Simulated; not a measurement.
# Se2K3NaC8, RPBE: a self-consistent calculation at fixed positions

Program: an electronic-structure code (development build), plane waves with its own PAW datasets. The cell is a known structure type with other elements put in, at an estimated volume. It was generated, and needn't be a real material.

## Input

Lengths are in Å, energies in eV and positions fractional. Keys for the starting density, mixing and convergence are left out.

```yaml
crystal:
  lattice:
    - [5.814781, 0.0, 0.0]
    - [-2.90739, 5.035752, 0.0]
    - [0.0, 0.0, 7.435358]
  atoms:
    - { symbol: Se, position: [0.3333, 0.6667, 0.27241] }
    - { symbol: Se, position: [0.6667, 0.3333, 0.72759] }
    - { symbol: K, position: [0.3333, 0.6667, 0.824] }
    - { symbol: K, position: [0.6667, 0.3333, 0.176] }
    - { symbol: K, position: [0.0, 0.0, 0.5] }
    - { symbol: Na, position: [0.0, 0.0, 0.0] }
    - { symbol: C, position: [0.3333, 0.6667, 0.4852] }
    - { symbol: C, position: [0.6667, 0.3333, 0.5148] }
    - { symbol: C, position: [0.1842, 0.3685, 0.1965] }
    - { symbol: C, position: [0.6315, 0.8157, 0.1965] }
    - { symbol: C, position: [0.1843, 0.8158, 0.1965] }
    - { symbol: C, position: [0.3685, 0.1842, 0.8035] }
    - { symbol: C, position: [0.8157, 0.6315, 0.8035] }
    - { symbol: C, position: [0.8158, 0.1843, 0.8035] }
kpoints:
  mp_grid: { grid: [4, 4, 3], shift: [0.0, 0.0, 0.5] }
magnetization:
  spin_polarized: false
scf:
  occupations: { method: fermi_dirac }
  lower_state_search: "off"
hamiltonian:
  pseudopotentials: { kind: paw }
  xc: rpbe
basis:
  ecutwfc: 420
```

## Result

- Free energy: -19039.8322 eV per cell, -1359.9880 eV per atom (its zero depends on the PAW datasets)
- Energy extrapolated to zero smearing: -19039.6749 eV per cell
- Valence electrons: 100
- k-points at the start of the run: 17
- Spin: not polarised

Electrons near each atom are the smooth valence density's integral over a sphere (radii in Å: Se 1.40, K 1.40, Na 1.40, C 1.06). The spheres may overlap, only waves up to 11 Å⁻¹ are summed, and the values aren't ionic charges.

| Atom | Electrons |
|---|---|
| Se 1 | 18.28 |
| Se 2 | 18.28 |
| K 3 | 7.95 |
| K 4 | 7.95 |
| K 5 | 7.90 |
| Na 6 | 8.66 |
| C 7 | 3.92 |
| C 8 | 3.92 |
| C 9 | 3.93 |
| C 10 | 3.93 |
| C 11 | 3.93 |
| C 12 | 3.93 |
| C 13 | 3.93 |
| C 14 | 3.93 |

Long-wave Fourier components of the smooth valence density, as its integral over the cell times exp(-iG·r), in electrons:

| h k l | d, Å | Re | Im |
|---|---|---|---|
| 0 0 1 | 7.435 | 3.46 | 0.00 |
| 0 1 0 | 5.036 | -8.03 | 0.00 |
| 1 0 0 | 5.036 | -8.03 | 0.00 |
| 1 -1 0 | 5.036 | -8.06 | 0.00 |
| 0 1 1 | 4.170 | 21.9 | 0.00 |
| 0 1 -1 | 4.170 | -15.1 | 0.00 |
| 1 0 1 | 4.170 | -15.1 | 0.00 |
| 1 0 -1 | 4.170 | 21.9 | 0.00 |
| 1 -1 1 | 4.170 | 21.9 | 0.00 |
| 1 -1 -1 | 4.170 | -15.1 | 0.00 |
| 0 0 2 | 3.718 | -24.7 | 0.00 |
| 0 1 2 | 2.991 | 12.6 | 0.00 |
| 0 1 -2 | 2.991 | 31.9 | 0.00 |
| 1 0 2 | 2.991 | 31.9 | 0.00 |

This state isn't known to be the ground state.
